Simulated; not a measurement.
# Br8Sc2, r2SCAN: a self-consistent calculation at fixed positions

Program: an electronic-structure code (development build), plane waves with its own PAW datasets. The cell is a known structure type with other elements put in, at an estimated volume. It was generated, and needn't be a real material.

## Input

Lengths are in Å, energies in eV and positions fractional. Keys for the starting density, mixing and convergence are left out.

```yaml
crystal:
  lattice:
    - [0.0, 7.348878, 0.0]
    - [4.223973, -3.674439, 4.76446]
    - [4.543412, 3.674439, -4.76446]
  atoms:
    - { symbol: Br, position: [0.66734, 0.19182, 0.85714] }
    - { symbol: Br, position: [0.33266, 0.80818, 0.14286] }
    - { symbol: Br, position: [0.26673, 0.7441, 0.69806] }
    - { symbol: Br, position: [0.22069, 0.2559, 0.30194] }
    - { symbol: Br, position: [0.73327, 0.2559, 0.30194] }
    - { symbol: Br, position: [0.77931, 0.7441, 0.69806] }
    - { symbol: Br, position: [0.2132, 0.24133, 0.81493] }
    - { symbol: Br, position: [0.7868, 0.75867, 0.18507] }
    - { symbol: Sc, position: [0.22198, 0.0, 0.0] }
    - { symbol: Sc, position: [0.77802, 0.0, 0.0] }
kpoints:
  mp_grid: { grid: [3, 3, 3], shift: [0.0, 0.5, 0.5] }
magnetization:
  spin_polarized: false
scf:
  occupations: { method: fermi_dirac }
  lower_state_search: "off"
hamiltonian:
  pseudopotentials: { kind: paw }
  xc: r2scan
total_charge: -1
basis:
  ecutwfc: 500
```

## Result

- Free energy: -26634.8047 eV per cell, -2663.4805 eV per atom (its zero depends on the PAW datasets)
- Energy extrapolated to zero smearing: -26634.7087 eV per cell
- Valence electrons: 79
- k-points at the start of the run: 10
- Spin: not polarised

Electrons near each atom are the smooth valence density's integral over a sphere (radii in Å: Br 1.40, Sc 1.40). The spheres may overlap, only waves up to 11 Å⁻¹ are summed, and the values aren't ionic charges.

| Atom | Electrons |
|---|---|
| Br 1 | 6.19 |
| Br 2 | 6.19 |
| Br 3 | 6.12 |
| Br 4 | 6.12 |
| Br 5 | 6.12 |
| Br 6 | 6.12 |
| Br 7 | 6.17 |
| Br 8 | 6.17 |
| Sc 9 | 9.76 |
| Sc 10 | 9.76 |

Long-wave Fourier components of the smooth valence density, as its integral over the cell times exp(-iG·r), in electrons:

| h k l | d, Å | Re | Im |
|---|---|---|---|
| 0 0 1 | 6.560 | 23.1 | 0.00 |
| 0 1 0 | 6.345 | 22.5 | 0.00 |
| 1 0 0 | 5.819 | 1.07 | 0.00 |
| 1 -1 1 | 5.819 | 1.07 | 0.00 |
| 1 0 1 | 5.631 | 2.85 | 0.00 |
| 1 -1 0 | 5.631 | 2.85 | 0.00 |
| 0 1 -1 | 4.764 | 21.9 | 0.00 |
| 0 1 1 | 4.381 | 15.8 | 0.00 |
| 1 0 -1 | 3.676 | -1.12 | 0.00 |
| 1 -1 2 | 3.676 | -1.12 | 0.00 |
| 2 -1 1 | 3.674 | -13.6 | 0.00 |
| 1 1 0 | 3.599 | 0.03 | 0.00 |
| 1 -2 1 | 3.599 | 0.03 | 0.00 |
| 1 0 2 | 3.535 | 0.55 | 0.00 |

This state isn't known to be the ground state.
